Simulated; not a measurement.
# FeSnCo2, HSE06: a self-consistent calculation at fixed positions

Program: an electronic-structure code (development build), plane waves with its own PAW datasets. The cell is a known structure type with other elements put in, then strained and with its atoms displaced. It was generated, and needn't be a real material.

## Input

Lengths are in Å, energies in eV and positions fractional. Keys for the starting density, mixing and convergence are left out.

```yaml
crystal:
  lattice:
    - [0.015061, 2.831547, 2.745195]
    - [2.832298, -0.052201, 2.812458]
    - [2.767295, 2.833807, 0.012801]
  atoms:
    - { symbol: Fe, position: [0.971216, 0.995156, 0.030627], spin: 4.0 }
    - { symbol: Sn, position: [0.502684, 0.529408, 0.435884] }
    - { symbol: Co, position: [0.241363, 0.187171, 0.269137], spin: 3.0 }
    - { symbol: Co, position: [0.719608, 0.815967, 0.688692], spin: 3.0 }
kpoints:
  mp_grid: { grid: [6, 5, 6], shift: [0, 0, 0] }
magnetization:
  spin_polarized: true
scf:
  occupations: { method: fermi_dirac }
hamiltonian:
  pseudopotentials: { kind: paw }
  xc: hse06
basis:
  ecutwfc: 420
```

## Result

- Free energy: -20753.6559 eV per cell, -5188.4140 eV per atom (its zero depends on the PAW datasets)
- Energy extrapolated to zero smearing: -20753.6473 eV per cell
- Valence electrons: 64
- k-points at the start of the run: 92
- Spin: collinear
- Total spin moment of the cell: about 6.0 μB

Electrons near each atom are the smooth valence density's integral over a sphere (radii in Å: Fe 1.40, Sn 1.40, Co 1.39). The spheres may overlap, only waves up to 11 Å⁻¹ are summed, and the values aren't ionic charges. The spin moments are the program's own, from other spheres that don't overlap.

| Atom | Electrons | Spin moment, μB |
|---|---|---|
| Fe 1 | 16.34 | 3.09 |
| Sn 2 | 13.22 | -0.02 |
| Co 3 | 17.65 | 1.53 |
| Co 4 | 17.67 | 1.53 |

Long-wave Fourier components of the smooth valence density, as the integral over the cell of the density times exp(-iG·r), in electrons:

| h k l | d, Å | Re | Im |
|---|---|---|---|
| 0 1 0 | 3.313 | 13.9 | 1.90 |
| 1 1 1 | 3.233 | 1.20 | -2.07 |
| 0 0 1 | 3.211 | -2.90 | -6.55 |
| 1 0 0 | 3.207 | 1.19 | 2.06 |
| 1 0 1 | 2.858 | -4.36 | -3.12 |
| 0 1 1 | 2.791 | -5.68 | -3.10 |
| 1 1 0 | 2.771 | -4.69 | -1.83 |
| 1 -1 0 | 2.014 | 30.5 | 4.39 |
| 0 1 -1 | 2.009 | 27.6 | -3.20 |
| 1 2 1 | 1.995 | 29.9 | 4.45 |
| 1 1 2 | 1.980 | 29.7 | 8.40 |
| 2 1 1 | 1.971 | 30.7 | 9.37 |
| 1 0 -1 | 1.939 | 30.4 | 0.72 |
| 1 -1 1 | 1.737 | -7.12 | -5.51 |

This state isn't known to be the ground state.
